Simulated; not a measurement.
# Al2V4O8, a composed functional: a self-consistent calculation at fixed positions

Program: an electronic-structure code (development build), plane waves with its own PAW datasets. The cell is strained, with displaced atoms. It was generated, and needn't be a real material.

## Input

Lengths are in Å, energies in eV and positions fractional. Keys for the starting density, mixing and convergence are left out.

```yaml
crystal:
  lattice:
    - [-0.065019, 4.177561, 4.111137]
    - [4.002418, -0.049185, 4.095302]
    - [3.939159, 4.098468, 0.014074]
  atoms:
    - { symbol: Al, position: [0.001881, 0.002231, 0.987732] }
    - { symbol: Al, position: [0.252892, 0.27113, 0.240644] }
    - { symbol: V, position: [0.620349, 0.612979, 0.637704] }
    - { symbol: V, position: [0.126009, 0.628386, 0.633203] }
    - { symbol: V, position: [0.624788, 0.627159, 0.116622] }
    - { symbol: V, position: [0.630273, 0.130125, 0.61563] }
    - { symbol: O, position: [0.372763, 0.375094, 0.384387] }
    - { symbol: O, position: [0.385444, 0.871423, 0.866736] }
    - { symbol: O, position: [0.366838, 0.377877, 0.876241] }
    - { symbol: O, position: [0.872888, 0.371738, 0.881564] }
    - { symbol: O, position: [0.874674, 0.361478, 0.390158] }
    - { symbol: O, position: [0.868926, 0.871653, 0.880886] }
    - { symbol: O, position: [0.370552, 0.872173, 0.381359] }
    - { symbol: O, position: [0.873256, 0.879684, 0.374177] }
kpoints:
  mp_grid: { grid: [4, 4, 4], shift: [0.5, 0.0, 0.0] }
magnetization:
  spin_polarized: false
scf:
  occupations: { method: fermi_dirac }
  lower_state_search: "off"
hamiltonian:
  pseudopotentials: { kind: paw }
  xc:
    exchange: { pbe: { weight: 1.0, kappa: 0.464, mu: 0.1697 } }
    correlation: pbe
basis:
  ecutwfc: 420
```

## Result

- Free energy: -17136.4208 eV per cell, -1224.0301 eV per atom (its zero depends on the PAW datasets)
- Energy extrapolated to zero smearing: -17136.2658 eV per cell
- Valence electrons: 106
- k-points at the start of the run: 32
- Spin: not polarised

Electrons near each atom are the smooth valence density's integral over a sphere (radii in Å: Al 1.40, V 1.40, O 0.95). The spheres may overlap, only waves up to 11 Å⁻¹ are summed, and the values aren't ionic charges.

| Atom | Electrons |
|---|---|
| Al 1 | 4.18 |
| Al 2 | 4.26 |
| V 3 | 12.93 |
| V 4 | 12.93 |
| V 5 | 12.90 |
| V 6 | 12.98 |
| O 7 | 5.84 |
| O 8 | 5.80 |
| O 9 | 5.86 |
| O 10 | 5.82 |
| O 11 | 5.80 |
| O 12 | 5.84 |
| O 13 | 5.76 |
| O 14 | 5.78 |

Long-wave Fourier components of the smooth valence density, as the integral over the cell of the density times exp(-iG·r), in electrons:

| h k l | d, Å | Re | Im |
|---|---|---|---|
| 1 0 0 | 4.779 | -13.7 | 13.7 |
| 0 1 0 | 4.755 | -14.0 | 12.8 |
| 1 1 1 | 4.678 | -14.2 | -13.2 |
| 0 0 1 | 4.658 | -13.0 | 15.0 |
| 1 0 1 | 4.161 | -0.02 | 0.04 |
| 1 1 0 | 4.096 | 2.06 | 0.15 |
| 0 1 1 | 4.002 | -1.83 | 0.10 |
| 1 -1 0 | 2.931 | 0.84 | 1.05 |
| 2 1 1 | 2.930 | 0.79 | 0.91 |
| 0 1 -1 | 2.909 | 0.65 | 3.57 |
| 1 0 -1 | 2.863 | 0.67 | 1.14 |
| 1 2 1 | 2.862 | 0.69 | -0.99 |
| 1 1 2 | 2.840 | 0.59 | -1.00 |
| 2 0 1 | 2.524 | 10.9 | 9.45 |

This state isn't known to be the ground state.
